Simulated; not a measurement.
# CaB6, PBE: a self-consistent calculation at fixed positions

Program: an electronic-structure code (development build), plane waves with its own PAW datasets. The cell is strained, with displaced atoms. It was generated, and needn't be a real material.

## Input

Lengths are in Å, energies in eV and positions fractional. Keys for the starting density, mixing and convergence are left out.

```yaml
crystal:
  lattice:
    - [4.147568, -0.063061, 0.044836]
    - [-0.063061, 4.302673, -0.098793]
    - [0.044836, -0.098793, 4.194351]
  atoms:
    - { symbol: Ca, position: [0.505122, 0.497124, 0.485856] }
    - { symbol: B, position: [0.990937, 0.006841, 0.319906] }
    - { symbol: B, position: [0.00445, 0.006893, 0.69362] }
    - { symbol: B, position: [0.300166, 0.990769, 0.001586] }
    - { symbol: B, position: [0.706587, 0.992606, 0.012711] }
    - { symbol: B, position: [0.994375, 0.279839, 0.003191] }
    - { symbol: B, position: [0.987489, 0.709746, 0.991944] }
kpoints:
  mp_grid: { grid: [4, 4, 4], shift: [0.5, 0.0, 0.5] }
magnetization:
  spin_polarized: false
scf:
  occupations: { method: fermi_dirac }
  lower_state_search: "off"
hamiltonian:
  pseudopotentials: { kind: paw }
  xc: pbe
basis:
  ecutwfc: 420
```

## Result

- Free energy: -2754.6802 eV per cell, -393.5257 eV per atom (its zero depends on the PAW datasets)
- Energy extrapolated to zero smearing: -2754.6799 eV per cell
- Valence electrons: 28
- k-points at the start of the run: 32
- Spin: not polarised

Electrons near each atom are the smooth valence density's integral over a sphere (radii in Å: Ca 1.40, B 1.15). The spheres may overlap, only waves up to 11 Å⁻¹ are summed, and the values aren't ionic charges.

| Atom | Electrons |
|---|---|
| Ca 1 | 8.32 |
| B 2 | 3.50 |
| B 3 | 3.56 |
| B 4 | 3.42 |
| B 5 | 3.60 |
| B 6 | 3.42 |
| B 7 | 3.35 |

Long-wave Fourier components of the smooth valence density, as its integral over the cell times exp(-iG·r), in electrons:

| h k l | d, Å | Re | Im |
|---|---|---|---|
| 0 1 0 | 4.298 | 0.40 | -0.12 |
| 0 0 1 | 4.190 | -0.30 | -0.69 |
| 1 0 0 | 4.146 | 0.01 | 0.56 |
| 0 1 -1 | 3.072 | 6.91 | -0.12 |
| 1 -1 0 | 3.028 | 7.05 | -0.04 |
| 1 0 1 | 2.978 | 6.56 | 0.64 |
| 1 1 0 | 2.941 | 6.75 | -0.25 |
| 0 1 1 | 2.934 | 6.39 | 0.68 |
| 1 0 -1 | 2.917 | 6.01 | -0.63 |
| 1 -1 1 | 2.511 | -6.47 | -0.11 |
| 1 1 -1 | 2.427 | -6.46 | 0.38 |
| 1 -1 -1 | 2.401 | -6.39 | 0.57 |
| 1 1 1 | 2.388 | -6.13 | -0.31 |
| 0 2 0 | 2.149 | 5.42 | 0.07 |

This state isn't known to be the ground state.
